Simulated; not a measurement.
# N4P2Li2, r2SCAN: a self-consistent calculation at fixed positions

Program: an electronic-structure code (development build), plane waves with its own PAW datasets. The cell is strained, with displaced atoms. It was generated, and needn't be a real material.

## Input

Lengths are in Å, energies in eV and positions fractional. Keys for the starting density, mixing and convergence are left out.

```yaml
crystal:
  lattice:
    - [-0.065728, 4.724572, -0.057084]
    - [4.722809, -0.065728, -0.007511]
    - [2.334384, 2.373829, -3.607568]
  atoms:
    - { symbol: "N", position: [0.385082, 0.283179, 0.778154] }
    - { symbol: "N", position: [0.715732, 0.112829, 0.228275] }
    - { symbol: "N", position: [0.86821, 0.950403, 0.761933] }
    - { symbol: "N", position: [0.085933, 0.643513, 0.206748] }
    - { symbol: P, position: [0.989641, 0.988063, 0.012296] }
    - { symbol: P, position: [0.76313, 0.230386, 0.524554] }
    - { symbol: Li, position: [0.510347, 0.475492, 0.008474] }
    - { symbol: Li, position: [0.236775, 0.738352, 0.495041] }
kpoints:
  mp_grid: { grid: [5, 5, 5], shift: [0.0, 0.5, 0.5] }
magnetization:
  spin_polarized: false
scf:
  occupations: { method: gaussian, width: 0.0126 }
  lower_state_search: "off"
hamiltonian:
  pseudopotentials: { kind: paw }
  xc: r2scan
basis:
  ecutwfc: 500
```

## Result

- Free energy: -3474.0719 eV per cell, -434.2590 eV per atom (its zero depends on the PAW datasets)
- Energy extrapolated to zero smearing: -3474.0719 eV per cell
- Valence electrons: 36
- k-points at the start of the run: 63
- Spin: not polarised

Electrons near each atom are the smooth valence density's integral over a sphere (radii in Å: N 1.02, P 1.39, Li 1.40). The spheres may overlap, only waves up to 11 Å⁻¹ are summed, and the values aren't ionic charges.

| Atom | Electrons |
|---|---|
| N 1 | 5.18 |
| N 2 | 5.24 |
| N 3 | 5.40 |
| N 4 | 5.19 |
| P 5 | 7.53 |
| P 6 | 6.62 |
| Li 7 | 3.25 |
| Li 8 | 3.03 |

Long-wave Fourier components of the smooth valence density, as the integral over the cell of the density times exp(-iG·r), in electrons:

| h k l | d, Å | Re | Im |
|---|---|---|---|
| 1 0 1 | 3.985 | 1.63 | -3.16 |
| 0 1 1 | 3.946 | 3.68 | 2.35 |
| 0 1 0 | 3.933 | 4.10 | -2.62 |
| 1 0 0 | 3.896 | 2.93 | 2.74 |
| 0 0 1 | 3.575 | 2.64 | 0.09 |
| 1 -1 0 | 3.386 | -0.24 | 0.51 |
| 1 1 1 | 3.293 | 0.18 | 0.80 |
| 1 -1 1 | 2.477 | 5.55 | 8.87 |
| 1 1 2 | 2.446 | 5.06 | -10.3 |
| 1 -1 -1 | 2.440 | 3.58 | -10.2 |
| 1 1 0 | 2.398 | 5.74 | 10.9 |
| 2 0 1 | 2.361 | -4.14 | 1.05 |
| 0 2 1 | 2.361 | -3.59 | 0.01 |
| 1 0 2 | 2.149 | -1.56 | -3.71 |

This state isn't known to be the ground state.
